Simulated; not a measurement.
# S4Si2, a composed functional: a self-consistent calculation at fixed positions

Program: an electronic-structure code (development build), plane waves with its own PAW datasets. The cell is strained, with displaced atoms. It was generated, and needn't be a real material.

## Input

Lengths are in Å, energies in eV and positions fractional. Keys for the starting density, mixing and convergence are left out.

```yaml
crystal:
  lattice:
    - [0.0381, 0.03093, 5.54648]
    - [4.772154, -2.8222, 2.790492]
    - [4.705479, 2.77318, -2.724991]
  atoms:
    - { symbol: S, position: [0.224831, 0.904797, 0.331468] }
    - { symbol: S, position: [0.791147, 0.105193, 0.671142] }
    - { symbol: S, position: [0.305761, 0.323228, 0.927013] }
    - { symbol: S, position: [0.737947, 0.657585, 0.121676] }
    - { symbol: Si, position: [0.273094, 0.010074, 0.015502] }
    - { symbol: Si, position: [0.804472, 0.005439, 0.044862] }
kpoints:
  mp_grid: { grid: [5, 4, 4], shift: [0.0, 0.0, 0.0] }
magnetization:
  spin_polarized: false
scf:
  occupations: { method: tetrahedron }
  lower_state_search: "off"
hamiltonian:
  pseudopotentials: { kind: paw }
  xc: { exchange: pbe, correlation: pbe }
total_charge: 2
basis:
  ecutwfc: 420
```

## Result

- Free energy: -4887.4119 eV per cell, -814.5686 eV per atom (its zero depends on the PAW datasets)
- Valence electrons: 30
- k-points at the start of the run: 42
- Spin: not polarised

Electrons near each atom are the smooth valence density's integral over a sphere (radii in Å: S 1.32, Si 1.40). The spheres may overlap, only waves up to 11 Å⁻¹ are summed, and the values aren't ionic charges.

| Atom | Electrons |
|---|---|
| S 1 | 5.52 |
| S 2 | 5.07 |
| S 3 | 5.27 |
| S 4 | 5.04 |
| Si 5 | 4.04 |
| Si 6 | 4.04 |

Long-wave Fourier components of the smooth valence density, as its integral over the cell times exp(-iG·r), in electrons:

| h k l | d, Å | Re | Im |
|---|---|---|---|
| 0 1 0 | 4.860 | 7.28 | -0.68 |
| 0 0 1 | 4.816 | 7.23 | -1.90 |
| 1 1 0 | 4.816 | 0.39 | -0.16 |
| 1 0 -1 | 4.758 | 0.26 | -0.35 |
| 0 1 1 | 4.738 | 6.22 | -1.20 |
| 1 0 0 | 3.972 | 0.34 | -0.08 |
| 1 1 -1 | 3.928 | 0.03 | -0.14 |
| 1 2 0 | 3.050 | 10.2 | -0.69 |
| 1 1 1 | 3.048 | -9.60 | 1.37 |
| 1 -1 -1 | 3.040 | 10.2 | -0.28 |
| 1 0 -2 | 2.999 | -9.84 | -0.69 |
| 0 1 -1 | 2.813 | -6.19 | -0.47 |
| 2 1 -1 | 2.773 | 7.45 | -0.24 |
| 0 2 1 | 2.767 | 0.63 | -0.55 |

This state isn't known to be the ground state.
